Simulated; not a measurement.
# Rb2Br6W, a composed functional: a self-consistent calculation at fixed positions

Program: an electronic-structure code (development build), plane waves with its own PAW datasets. The cell matches entry 8104193 of the Crystallography Open Database, at 0.960 times its volume per atom.

## Input

Lengths are in Å, energies in eV and positions fractional. Keys for the starting density, mixing and convergence are left out.

```yaml
crystal:
  lattice:
    - [0.0, 5.17403784, 5.17403784]
    - [5.17403784, 0.0, 5.17403784]
    - [5.17403784, 5.17403784, 0.0]
  atoms:
    - { symbol: Rb, position: [0.25, 0.25, 0.25] }
    - { symbol: Rb, position: [0.75, 0.75, 0.75] }
    - { symbol: Br, position: [0.75979, 0.24021, 0.24021] }
    - { symbol: Br, position: [0.24021, 0.75979, 0.24021] }
    - { symbol: Br, position: [0.24021, 0.75979, 0.75979] }
    - { symbol: Br, position: [0.75979, 0.24021, 0.75979] }
    - { symbol: Br, position: [0.24021, 0.24021, 0.75979] }
    - { symbol: Br, position: [0.75979, 0.75979, 0.24021] }
    - { symbol: W, position: [0.0, 0.0, 0.0] }
kpoints:
  mp_grid: { grid: [3, 3, 3], shift: [0.0, 0.0, 0.0] }
magnetization:
  spin_polarized: false
scf:
  occupations: { method: fermi_dirac }
  lower_state_search: "off"
hamiltonian:
  pseudopotentials: { kind: paw }
  xc: { exchange: r2scan, correlation: pbe }
basis:
  ecutwfc: 500
```

## Result

- Free energy: -33716.2112 eV per cell, -3746.2457 eV per atom (its zero depends on the PAW datasets)
- Energy extrapolated to zero smearing: -33716.0778 eV per cell
- Valence electrons: 74
- k-points at the start of the run: 4
- Spin: not polarised

Electrons near each atom are the smooth valence density's integral over a sphere (radii in Å: Rb 1.40, Br 1.40, W 1.40). The spheres may overlap, only waves up to 11 Å⁻¹ are summed, and the values aren't ionic charges.

| Atom | Electrons |
|---|---|
| Rb 1 | 7.46 |
| Rb 2 | 7.46 |
| Br 3 | 6.20 |
| Br 4 | 6.20 |
| Br 5 | 6.20 |
| Br 6 | 6.20 |
| Br 7 | 6.20 |
| Br 8 | 6.20 |
| W 9 | 12.38 |

Long-wave Fourier components of the smooth valence density, as its integral over the cell times exp(-iG·r), in electrons:

| h k l | d, Å | Re | Im |
|---|---|---|---|
| 0 0 1 | 5.974 | 13.6 | 0.00 |
| 0 1 0 | 5.974 | 13.6 | 0.00 |
| 1 0 0 | 5.974 | 13.6 | 0.00 |
| 1 1 1 | 5.974 | 13.6 | 0.00 |
| 0 1 1 | 5.174 | 8.25 | 0.00 |
| 1 0 1 | 5.174 | 8.25 | 0.00 |
| 1 1 0 | 5.174 | 8.25 | 0.00 |
| 0 1 -1 | 3.659 | 11.3 | 0.00 |
| 1 0 -1 | 3.659 | 11.3 | 0.00 |
| 1 1 2 | 3.659 | 11.3 | 0.00 |
| 1 2 1 | 3.659 | 11.3 | 0.00 |
| 1 -1 0 | 3.659 | 11.3 | 0.00 |
| 2 1 1 | 3.659 | 11.3 | 0.00 |
| 0 1 2 | 3.120 | 7.17 | 0.00 |

This state isn't known to be the ground state.
